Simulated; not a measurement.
# O6W2, a composed functional: a self-consistent calculation at fixed positions

Program: an electronic-structure code (development build), plane waves with its own PAW datasets. The cell matches entry 1521534 of the Crystallography Open Database, at 1.000 times its volume per atom.

## Input

Lengths are in Å, energies in eV and positions fractional. Keys for the starting density, mixing and convergence are left out.

```yaml
crystal:
  lattice:
    - [5.558, 0.0, 0.0]
    - [0.0, 5.558, 0.0]
    - [0.0, 0.0, 3.745]
  atoms:
    - { symbol: O, position: [0.25, 0.25, 0.478] }
    - { symbol: O, position: [0.75, 0.75, 0.522] }
    - { symbol: W, position: [0.25, 0.25, 0.9271] }
    - { symbol: W, position: [0.75, 0.75, 0.0729] }
    - { symbol: O, position: [0.0, 0.0, 0.0] }
    - { symbol: O, position: [0.5, 0.0, 0.0] }
    - { symbol: O, position: [0.5, 0.5, 0.0] }
    - { symbol: O, position: [0.0, 0.5, 0.0] }
kpoints:
  mp_grid: { grid: [2, 2, 4], shift: [0, 0, 0] }
magnetization:
  spin_polarized: false
scf:
  occupations: { method: fermi_dirac }
hamiltonian:
  pseudopotentials: { kind: paw }
  xc: { exchange: pbesol, correlation: pbesol, exx: { coeff: 0.274 } }
basis:
  ecutwfc: 420
```

## Result

The hybrid ran on the mesh above. Its free energy and density were then corrected to a 3×3×5 mesh, by adding the change that a PBEsol run showed between the two meshes.

- Free energy: -23965.1772 eV per cell, -2995.6471 eV per atom (its zero depends on the PAW datasets)
- Valence electrons: 64
- k-points at the start of the run: 9
- Spin: not polarised

Electrons near each atom are the smooth valence density's integral over a sphere (radii in Å: O 0.95, W 1.40). The spheres may overlap, only waves up to 11 Å⁻¹ are summed, and the values aren't ionic charges.

| Atom | Electrons |
|---|---|
| O 1 | 5.95 |
| O 2 | 5.95 |
| W 3 | 13.35 |
| W 4 | 13.35 |
| O 5 | 5.73 |
| O 6 | 5.73 |
| O 7 | 5.73 |
| O 8 | 5.73 |

Long-wave Fourier components of the smooth valence density, as its integral over the cell times exp(-iG·r), in electrons:

| h k l | d, Å | Re | Im |
|---|---|---|---|
| 1 1 0 | 3.930 | -27.8 | 0.00 |
| 1 -1 0 | 3.930 | 27.8 | 0.00 |
| 0 0 1 | 3.745 | 25.6 | 0.00 |
| 0 1 1 | 3.106 | 5.25 | 0.00 |
| 0 1 -1 | 3.106 | -5.25 | 0.00 |
| 1 0 1 | 3.106 | 5.25 | 0.00 |
| 1 0 -1 | 3.106 | -5.25 | 0.00 |
| 0 2 0 | 2.779 | -4.26 | 0.00 |
| 2 0 0 | 2.779 | -4.26 | 0.00 |
| 1 1 1 | 2.711 | -2.84 | 0.00 |
| 1 1 -1 | 2.711 | -2.84 | 0.00 |
| 1 -1 1 | 2.711 | 2.84 | 0.00 |
| 1 -1 -1 | 2.711 | 2.84 | 0.00 |
| 0 2 1 | 2.232 | 12.2 | 0.00 |

This state isn't known to be the ground state.
